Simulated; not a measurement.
# Rb3Cl6Sc, PBE: a self-consistent calculation at fixed positions

Program: an electronic-structure code (development build), plane waves with its own PAW datasets. The cell is strained, with displaced atoms. It was generated, and needn't be a real material.

## Input

Lengths are in Å, energies in eV and positions fractional. Keys for the starting density, mixing and convergence are left out.

```yaml
crystal:
  lattice:
    - [0.002304, 5.438979, 5.467321]
    - [5.524729, 0.026201, 5.443425]
    - [5.527713, 5.418067, 0.023217]
  atoms:
    - { symbol: Rb, position: [0.268553, 0.269482, 0.247908] }
    - { symbol: Rb, position: [0.728191, 0.757559, 0.768564] }
    - { symbol: Rb, position: [0.504248, 0.485664, 0.531691] }
    - { symbol: Cl, position: [0.226623, 0.78534, 0.733099] }
    - { symbol: Cl, position: [0.810448, 0.193639, 0.75561] }
    - { symbol: Cl, position: [0.765981, 0.245904, 0.224528] }
    - { symbol: Cl, position: [0.219921, 0.769206, 0.225236] }
    - { symbol: Cl, position: [0.742229, 0.75643, 0.252765] }
    - { symbol: Cl, position: [0.209793, 0.225095, 0.761355] }
    - { symbol: Sc, position: [0.019583, 0.948278, 0.042353] }
kpoints:
  mp_grid: { grid: [3, 3, 3], shift: [0.0, 0.5, 0.0] }
magnetization:
  spin_polarized: false
scf:
  occupations: { method: methfessel_paxton, width: 0.0152 }
  lower_state_search: "off"
hamiltonian:
  pseudopotentials: { kind: paw }
  xc: pbe
basis:
  ecutwfc: 420
```

## Result

- Free energy: -18433.6051 eV per cell, -1843.3605 eV per atom (its zero depends on the PAW datasets)
- Energy extrapolated to zero smearing: -18433.6051 eV per cell
- Valence electrons: 80
- k-points at the start of the run: 14
- Spin: not polarised

Electrons near each atom are the smooth valence density's integral over a sphere (radii in Å: Rb 1.40, Cl 1.28, Sc 1.40). The spheres may overlap, only waves up to 11 Å⁻¹ are summed, and the values aren't ionic charges.

| Atom | Electrons |
|---|---|
| Rb 1 | 7.42 |
| Rb 2 | 7.42 |
| Rb 3 | 7.56 |
| Cl 4 | 6.23 |
| Cl 5 | 6.23 |
| Cl 6 | 6.21 |
| Cl 7 | 6.38 |
| Cl 8 | 6.24 |
| Cl 9 | 6.23 |
| Sc 10 | 9.72 |

Long-wave Fourier components of the smooth valence density, as its integral over the cell times exp(-iG·r), in electrons:

| h k l | d, Å | Re | Im |
|---|---|---|---|
| 1 1 1 | 6.326 | 7.55 | 0.86 |
| 1 0 0 | 6.322 | 6.25 | -0.90 |
| 0 0 1 | 6.289 | 4.50 | -0.71 |
| 0 1 0 | 6.285 | 6.55 | 2.35 |
| 0 1 1 | 5.525 | 13.6 | 3.43 |
| 1 1 0 | 5.444 | 14.2 | 0.18 |
| 1 0 1 | 5.415 | 13.6 | -0.85 |
| 1 0 -1 | 3.878 | 14.0 | 0.45 |
| 1 2 1 | 3.877 | 14.1 | -0.37 |
| 1 1 2 | 3.869 | 13.7 | -8.18 |
| 1 -1 0 | 3.865 | 15.1 | -1.35 |
| 2 1 1 | 3.856 | 15.2 | -5.45 |
| 0 1 -1 | 3.823 | 13.0 | 1.75 |
| 1 2 2 | 3.325 | 2.04 | 1.50 |

This state isn't known to be the ground state.
